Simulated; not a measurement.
# Sb2Mn2, r2SCAN: a self-consistent calculation at fixed positions

Program: an electronic-structure code (development build), plane waves with its own PAW datasets. The cell is strained, with displaced atoms. It was generated, and needn't be a real material.

## Input

Lengths are in Å, energies in eV and positions fractional. Keys for the starting density, mixing and convergence are left out.

```yaml
crystal:
  lattice:
    - [4.141868, -0.018001, 0.013064]
    - [-2.086523, 3.593029, -0.008273]
    - [0.018271, -0.002811, 5.840044]
  atoms:
    - { symbol: Sb, position: [0.341431, 0.610397, 0.235392] }
    - { symbol: Sb, position: [0.676924, 0.278506, 0.755195] }
    - { symbol: Mn, position: [0.9575, 0.96852, 0.023318] }
    - { symbol: Mn, position: [0.895144, 0.923803, 0.479088] }
kpoints:
  mp_grid: { grid: [5, 5, 3], shift: [0.0, 0.0, 0.0] }
magnetization:
  spin_polarized: false
scf:
  occupations: { method: gaussian, width: 0.0175 }
  lower_state_search: "off"
hamiltonian:
  pseudopotentials: { kind: paw }
  xc: r2scan
basis:
  ecutwfc: 500
```

## Result

- Free energy: -20802.5245 eV per cell, -5200.6311 eV per atom (its zero depends on the PAW datasets)
- Energy extrapolated to zero smearing: -20802.5239 eV per cell
- Valence electrons: 60
- k-points at the start of the run: 38
- Spin: not polarised

Electrons near each atom are the smooth valence density's integral over a sphere (radii in Å: Sb 1.40, Mn 1.40). The spheres may overlap, only waves up to 11 Å⁻¹ are summed, and the values aren't ionic charges.

| Atom | Electrons |
|---|---|
| Sb 1 | 13.22 |
| Sb 2 | 13.08 |
| Mn 3 | 14.44 |
| Mn 4 | 14.38 |

Long-wave Fourier components of the smooth valence density, as its integral over the cell times exp(-iG·r), in electrons:

| h k l | d, Å | Re | Im |
|---|---|---|---|
| 0 0 1 | 5.840 | 1.56 | -3.70 |
| 1 -1 0 | 3.600 | 13.4 | 7.00 |
| 0 1 0 | 3.584 | 11.8 | 4.05 |
| 1 0 0 | 3.573 | 10.1 | 10.7 |
| 1 -1 1 | 3.072 | 14.5 | -9.63 |
| 1 -1 -1 | 3.056 | -14.8 | 8.57 |
| 0 1 -1 | 3.056 | -15.2 | -5.06 |
| 1 0 1 | 3.054 | -13.0 | -5.81 |
| 0 1 1 | 3.053 | 15.8 | -0.05 |
| 1 0 -1 | 3.041 | 15.4 | -2.40 |
| 0 0 2 | 2.920 | 2.47 | -1.32 |
| 1 -1 2 | 2.274 | 23.5 | -0.95 |
| 1 0 2 | 2.266 | 18.6 | 6.47 |
| 0 1 -2 | 2.265 | 20.7 | 7.25 |

This state isn't known to be the ground state.
